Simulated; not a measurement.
# BaTiO3, a composed functional: a self-consistent calculation at fixed positions

Program: an electronic-structure code (development build), plane waves with its own PAW datasets. The cell matches entry 9014627 of the Crystallography Open Database, at 1.006 times its volume per atom.

## Input

Lengths are in Å, energies in eV and positions fractional. Keys for the starting density, mixing and convergence are left out.

```yaml
crystal:
  lattice:
    - [-3.98923113, 0.0, 0.0]
    - [0.0, -2.84164821, 2.85136924]
    - [0.0, 2.84164821, 2.85136924]
  atoms:
    - { symbol: Ba, position: [0.0, 0.0, 0.0] }
    - { symbol: Ti, position: [0.5, 0.5143, 0.5143] }
    - { symbol: O, position: [0.0, 0.489, 0.489] }
    - { symbol: O, position: [0.5, 0.99223, 0.50443] }
    - { symbol: O, position: [0.5, 0.50443, 0.99223] }
kpoints:
  mp_grid: { grid: [2, 2, 2], shift: [0, 0, 0] }
magnetization:
  spin_polarized: true
scf:
  occupations: { method: fermi_dirac, width: 0.114 }
hamiltonian:
  pseudopotentials: { kind: paw }
  xc: { exchange: pbesol, correlation: pbesol, exx: { coeff: 0.171 } }
basis:
  ecutwfc: 420
```

## Result

The hybrid ran on the mesh above. Its free energy and density were then corrected to a 5×5×5 mesh, by adding the change that a PBEsol run showed between the two meshes.

- Free energy: -10055.4399 eV per cell, -2011.0880 eV per atom (its zero depends on the PAW datasets)
- Valence electrons: 40
- k-points at the start of the run: 6
- Spin: collinear, with every site's spin moment under 0.01 μB

Electrons near each atom are the smooth valence density's integral over a sphere (radii in Å: Ba 1.40, Ti 1.40, O 0.95). The spheres may overlap, only waves up to 11 Å⁻¹ are summed, and the values aren't ionic charges.

| Atom | Electrons |
|---|---|
| Ba 1 | 7.43 |
| Ti 2 | 11.66 |
| O 3 | 5.71 |
| O 4 | 5.71 |
| O 5 | 5.71 |

Long-wave Fourier components of the smooth valence density, as its integral over the cell times exp(-iG·r), in electrons:

| h k l | d, Å | Re | Im |
|---|---|---|---|
| 0 0 1 | 4.026 | -8.45 | 0.83 |
| 0 1 0 | 4.026 | -8.45 | 0.83 |
| 1 0 0 | 3.989 | -8.47 | 0.00 |
| 0 1 1 | 2.851 | 5.38 | -0.84 |
| 0 1 -1 | 2.842 | 5.53 | 0.00 |
| 1 0 1 | 2.834 | 5.46 | -1.26 |
| 1 0 -1 | 2.834 | 5.46 | 1.26 |
| 1 1 0 | 2.834 | 5.46 | -1.26 |
| 1 -1 0 | 2.834 | 5.46 | 1.26 |
| 1 1 1 | 2.320 | 7.17 | 1.69 |
| 1 -1 -1 | 2.320 | 7.17 | -1.69 |
| 1 1 -1 | 2.314 | 7.07 | 0.00 |
| 1 -1 1 | 2.314 | 7.07 | 0.00 |
| 0 0 2 | 2.013 | 14.8 | -0.28 |

This state isn't known to be the ground state.
